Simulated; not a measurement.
# InCs2Cl6Na, a composed functional: a self-consistent calculation at fixed positions

Program: an electronic-structure code (development build), plane waves with its own PAW datasets. The cell is disordered. It was generated, and needn't be a real material.

## Input

Lengths are in Å, energies in eV and positions fractional. Keys for the starting density, mixing and convergence are left out.

```yaml
crystal:
  lattice:
    - [6.873683, -1.05348, 0.613284]
    - [-1.38084, 6.909657, 1.029795]
    - [-1.332674, -0.669296, 6.709159]
  atoms:
    - { symbol: In, position: [0.618098, 0.911936, 0.358117] }
    - { symbol: Cs, position: [0.598272, 0.586778, 0.801747] }
    - { symbol: Cs, position: [0.151086, 0.265544, 0.214661] }
    - { symbol: Cl, position: [0.651276, 0.161325, 0.029347] }
    - { symbol: Cl, position: [0.37591, 0.033706, 0.590413] }
    - { symbol: Cl, position: [0.146518, 0.695536, 0.763913] }
    - { symbol: Cl, position: [0.645336, 0.307185, 0.412944] }
    - { symbol: Cl, position: [0.002134, 0.968581, 0.630644] }
    - { symbol: Cl, position: [0.309387, 0.889974, 0.062657] }
    - { symbol: Na, position: [0.938892, 0.691896, 0.28555] }
kpoints:
  mp_grid: { grid: [3, 3, 3], shift: [0.5, 0.5, 0.0] }
magnetization:
  spin_polarized: false
scf:
  occupations: { method: fermi_dirac }
  lower_state_search: "off"
hamiltonian:
  pseudopotentials: { kind: paw }
  xc: { exchange: r2scan, correlation: pbe }
basis:
  ecutwfc: 500
```

## Result

- Free energy: -24981.2871 eV per cell, -2498.1287 eV per atom (its zero depends on the PAW datasets)
- Energy extrapolated to zero smearing: -24981.1524 eV per cell
- Valence electrons: 82
- k-points at the start of the run: 14
- Spin: not polarised

Electrons near each atom are the smooth valence density's integral over a sphere (radii in Å: In 1.40, Cs 1.40, Cl 1.28, Na 1.40). The spheres may overlap, only waves up to 11 Å⁻¹ are summed, and the values aren't ionic charges.

| Atom | Electrons |
|---|---|
| In 1 | 11.25 |
| Cs 2 | 6.69 |
| Cs 3 | 6.69 |
| Cl 4 | 6.26 |
| Cl 5 | 6.15 |
| Cl 6 | 6.21 |
| Cl 7 | 6.22 |
| Cl 8 | 6.22 |
| Cl 9 | 6.23 |
| Na 10 | 8.12 |

Long-wave Fourier components of the smooth valence density, as its integral over the cell times exp(-iG·r), in electrons:

| h k l | d, Å | Re | Im |
|---|---|---|---|
| 0 0 1 | 6.833 | -7.56 | -9.54 |
| 0 1 0 | 6.724 | 16.0 | 8.82 |
| 1 0 0 | 6.588 | -6.38 | 4.05 |
| 1 -1 0 | 5.704 | -8.97 | -9.87 |
| 0 1 1 | 4.939 | -11.1 | -6.08 |
| 1 0 -1 | 4.910 | -8.04 | -5.93 |
| 0 1 -1 | 4.659 | -1.98 | 2.56 |
| 1 -1 -1 | 4.630 | -9.80 | -2.54 |
| 1 0 1 | 4.592 | 8.00 | -6.11 |
| 1 -1 1 | 4.164 | 0.01 | 5.78 |
| 1 1 0 | 4.097 | -4.74 | 3.98 |
| 1 1 -1 | 3.523 | 1.44 | -19.2 |
| 1 1 1 | 3.504 | 10.3 | 13.5 |
| 1 -2 0 | 3.478 | -9.70 | 6.23 |

This state isn't known to be the ground state.
